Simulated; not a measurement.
# PbTl2Cl6, PBE: a self-consistent calculation at fixed positions

Program: an electronic-structure code (development build), plane waves with its own PAW datasets. The cell is a known structure type with other elements put in, then strained and with its atoms displaced. It was generated, and needn't be a real material.

## Input

Lengths are in Å, energies in eV and positions fractional. Keys for the starting density, mixing and convergence are left out.

```yaml
crystal:
  lattice:
    - [-0.091771, 5.043367, 5.053347]
    - [5.358315, -0.023154, 4.98473]
    - [5.332914, 4.949348, 0.002247]
  atoms:
    - { symbol: Pb, position: [0.993605, 0.003619, 0.986229] }
    - { symbol: Tl, position: [0.285504, 0.238637, 0.230042] }
    - { symbol: Tl, position: [0.75152, 0.767559, 0.724128] }
    - { symbol: Cl, position: [0.760879, 0.216529, 0.265447] }
    - { symbol: Cl, position: [0.261563, 0.76127, 0.218144] }
    - { symbol: Cl, position: [0.25689, 0.748048, 0.788279] }
    - { symbol: Cl, position: [0.765542, 0.252485, 0.774423] }
    - { symbol: Cl, position: [0.250985, 0.250467, 0.745222] }
    - { symbol: Cl, position: [0.751181, 0.796071, 0.198723] }
kpoints:
  mp_grid: { grid: [3, 3, 3], shift: [0.0, 0.0, 0.5] }
magnetization:
  spin_polarized: false
scf:
  occupations: { method: fermi_dirac }
  lower_state_search: "off"
hamiltonian:
  pseudopotentials: { kind: paw }
  xc: pbe
basis:
  ecutwfc: 420
```

## Result

- Free energy: -41277.9298 eV per cell, -4586.4366 eV per atom (its zero depends on the PAW datasets)
- Energy extrapolated to zero smearing: -41277.9298 eV per cell
- Valence electrons: 82
- k-points at the start of the run: 14
- Spin: not polarised

Electrons near each atom are the smooth valence density's integral over a sphere (radii in Å: Pb 1.40, Tl 1.40, Cl 1.28). The spheres may overlap, only waves up to 11 Å⁻¹ are summed, and the values aren't ionic charges.

| Atom | Electrons |
|---|---|
| Pb 1 | 12.32 |
| Tl 2 | 11.07 |
| Tl 3 | 11.07 |
| Cl 4 | 6.18 |
| Cl 5 | 6.19 |
| Cl 6 | 6.22 |
| Cl 7 | 6.34 |
| Cl 8 | 6.18 |
| Cl 9 | 6.31 |

Long-wave Fourier components of the smooth valence density, as its integral over the cell times exp(-iG·r), in electrons:

| h k l | d, Å | Re | Im |
|---|---|---|---|
| 1 0 0 | 6.021 | 9.50 | 0.61 |
| 0 1 0 | 5.913 | 16.5 | -0.45 |
| 1 1 1 | 5.884 | 15.7 | 0.60 |
| 0 0 1 | 5.875 | 15.5 | 1.08 |
| 0 1 1 | 5.390 | 2.04 | -1.07 |
| 1 1 0 | 5.017 | 2.06 | 3.75 |
| 1 0 1 | 5.007 | 1.55 | 0.85 |
| 1 -1 0 | 3.710 | 16.0 | 2.07 |
| 1 0 -1 | 3.696 | 15.9 | -5.00 |
| 1 2 1 | 3.650 | 16.5 | 0.34 |
| 1 1 2 | 3.628 | 16.7 | 8.91 |
| 2 1 1 | 3.569 | 15.8 | -0.43 |
| 0 1 -1 | 3.520 | 16.3 | 2.00 |
| 1 -1 -1 | 3.242 | 8.12 | -0.74 |

This state isn't known to be the ground state.
